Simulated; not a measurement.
# RePd2, a composed functional: a self-consistent calculation at fixed positions

Program: an electronic-structure code (development build), plane waves with its own PAW datasets. The cell is a known structure type with other elements put in, at an estimated volume. It was generated, and needn't be a real material.

## Input

Lengths are in Å, energies in eV and positions fractional. Keys for the starting density, mixing and convergence are left out.

```yaml
crystal:
  lattice:
    - [0.0, 0.0, 3.73386]
    - [2.737434, 0.0, 0.0]
    - [1.368717, 4.106151, -1.86693]
  atoms:
    - { symbol: Re, position: [0.0, 0.0, 0.0] }
    - { symbol: Pd, position: [0.34, 0.66, 0.68] }
    - { symbol: Pd, position: [0.66, 0.34, 0.32] }
kpoints:
  mp_grid: { grid: [5, 7, 5], shift: [0.0, 0.0, 0.5] }
magnetization:
  spin_polarized: false
scf:
  occupations: { method: fermi_dirac }
  lower_state_search: "off"
hamiltonian:
  pseudopotentials: { kind: paw }
  xc: { exchange: { b88: 0.39, slater: 0.61 }, correlation: lyp }
basis:
  ecutwfc: 420
```

## Result

- Free energy: -24391.1720 eV per cell, -8130.3907 eV per atom (its zero depends on the PAW datasets)
- Energy extrapolated to zero smearing: -24391.1298 eV per cell
- Valence electrons: 51
- k-points at the start of the run: 54
- Spin: not polarised

Electrons near each atom are the smooth valence density's integral over a sphere (radii in Å: Re 1.40, Pd 1.40). The spheres may overlap, only waves up to 11 Å⁻¹ are summed, and the values aren't ionic charges.

| Atom | Electrons |
|---|---|
| Re 1 | 13.76 |
| Pd 2 | 17.69 |
| Pd 3 | 17.69 |

Long-wave Fourier components of the smooth valence density, as its integral over the cell times exp(-iG·r), in electrons:

| h k l | d, Å | Re | Im |
|---|---|---|---|
| 0 0 1 | 4.106 | -1.32 | 0.00 |
| 1 0 0 | 3.399 | -4.36 | 0.00 |
| 1 0 -1 | 3.399 | -4.36 | 0.00 |
| 0 1 0 | 2.597 | -4.08 | 0.00 |
| 0 1 1 | 2.597 | -4.08 | 0.00 |
| 1 0 1 | 2.208 | 22.2 | 0.00 |
| 1 0 -2 | 2.208 | 22.2 | 0.00 |
| 1 1 0 | 2.208 | 22.2 | 0.00 |
| 1 -1 -1 | 2.208 | 22.2 | 0.00 |
| 0 0 2 | 2.053 | -5.05 | 0.00 |
| 1 1 1 | 1.944 | -1.73 | 0.00 |
| 1 1 -1 | 1.944 | -1.73 | 0.00 |
| 1 -1 0 | 1.944 | -1.73 | 0.00 |
| 1 -1 -2 | 1.944 | -1.73 | 0.00 |

This state isn't known to be the ground state.
